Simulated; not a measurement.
# Ni2Cs2Cl6, LDA: a self-consistent calculation at fixed positions

Program: an electronic-structure code (development build), plane waves with its own PAW datasets. The cell is a known structure type with other elements put in, at an estimated volume. It was generated, and needn't be a real material.

## Input

Lengths are in Å, energies in eV and positions fractional. Keys for the starting density, mixing and convergence are left out.

```yaml
crystal:
  lattice:
    - [3.55199309, 6.15223007, 0.0]
    - [-3.55199309, 6.15223007, 0.0]
    - [0.0, 0.0, 6.06790652]
  atoms:
    - { symbol: Ni, position: [0.0, 0.0, 0.0] }
    - { symbol: Ni, position: [0.0, 0.0, 0.5] }
    - { symbol: Cs, position: [0.3333, 0.3334, 0.75] }
    - { symbol: Cs, position: [0.6666, 0.6667, 0.25] }
    - { symbol: Cl, position: [0.157, 0.686, 0.25] }
    - { symbol: Cl, position: [0.314, 0.843, 0.75] }
    - { symbol: Cl, position: [0.157, 0.157, 0.25] }
    - { symbol: Cl, position: [0.843, 0.314, 0.75] }
    - { symbol: Cl, position: [0.686, 0.157, 0.25] }
    - { symbol: Cl, position: [0.843, 0.843, 0.75] }
kpoints:
  mp_grid: { grid: [3, 3, 3], shift: [0.0, 0.0, 0.5] }
magnetization:
  spin_polarized: false
scf:
  occupations: { method: fermi_dirac }
  lower_state_search: "off"
hamiltonian:
  pseudopotentials: { kind: paw }
  xc: lda
basis:
  ecutwfc: 420
```

## Result

- Free energy: -28831.5610 eV per cell, -2883.1561 eV per atom (its zero depends on the PAW datasets)
- Energy extrapolated to zero smearing: -28831.3427 eV per cell
- Valence electrons: 96
- k-points at the start of the run: 8
- Spin: not polarised

Electrons near each atom are the smooth valence density's integral over a sphere (radii in Å: Ni 1.38, Cs 1.40, Cl 1.28). The spheres may overlap, only waves up to 11 Å⁻¹ are summed, and the values aren't ionic charges.

| Atom | Electrons |
|---|---|
| Ni 1 | 17.33 |
| Ni 2 | 17.33 |
| Cs 3 | 6.67 |
| Cs 4 | 6.67 |
| Cl 5 | 6.15 |
| Cl 6 | 6.15 |
| Cl 7 | 6.15 |
| Cl 8 | 6.15 |
| Cl 9 | 6.15 |
| Cl 10 | 6.15 |

Long-wave Fourier components of the smooth valence density, as its integral over the cell times exp(-iG·r), in electrons:

| h k l | d, Å | Re | Im |
|---|---|---|---|
| 0 1 0 | 6.152 | 35.0 | 0.00 |
| 1 0 0 | 6.152 | 35.0 | 0.00 |
| 1 1 0 | 6.152 | 35.0 | 0.00 |
| 0 1 1 | 4.320 | 1.29 | 0.00 |
| 0 1 -1 | 4.320 | -1.29 | 0.00 |
| 1 0 1 | 4.320 | 1.29 | 0.00 |
| 1 0 -1 | 4.320 | -1.29 | 0.00 |
| 1 1 1 | 4.320 | -1.29 | 0.00 |
| 1 1 -1 | 4.320 | 1.29 | 0.00 |
| 1 -1 0 | 3.552 | 28.5 | 0.01 |
| 1 2 0 | 3.552 | 28.5 | 0.00 |
| 2 1 0 | 3.552 | 28.5 | 0.00 |
| 0 2 0 | 3.076 | 13.5 | 0.00 |
| 2 0 0 | 3.076 | 13.5 | 0.00 |

This state isn't known to be the ground state.
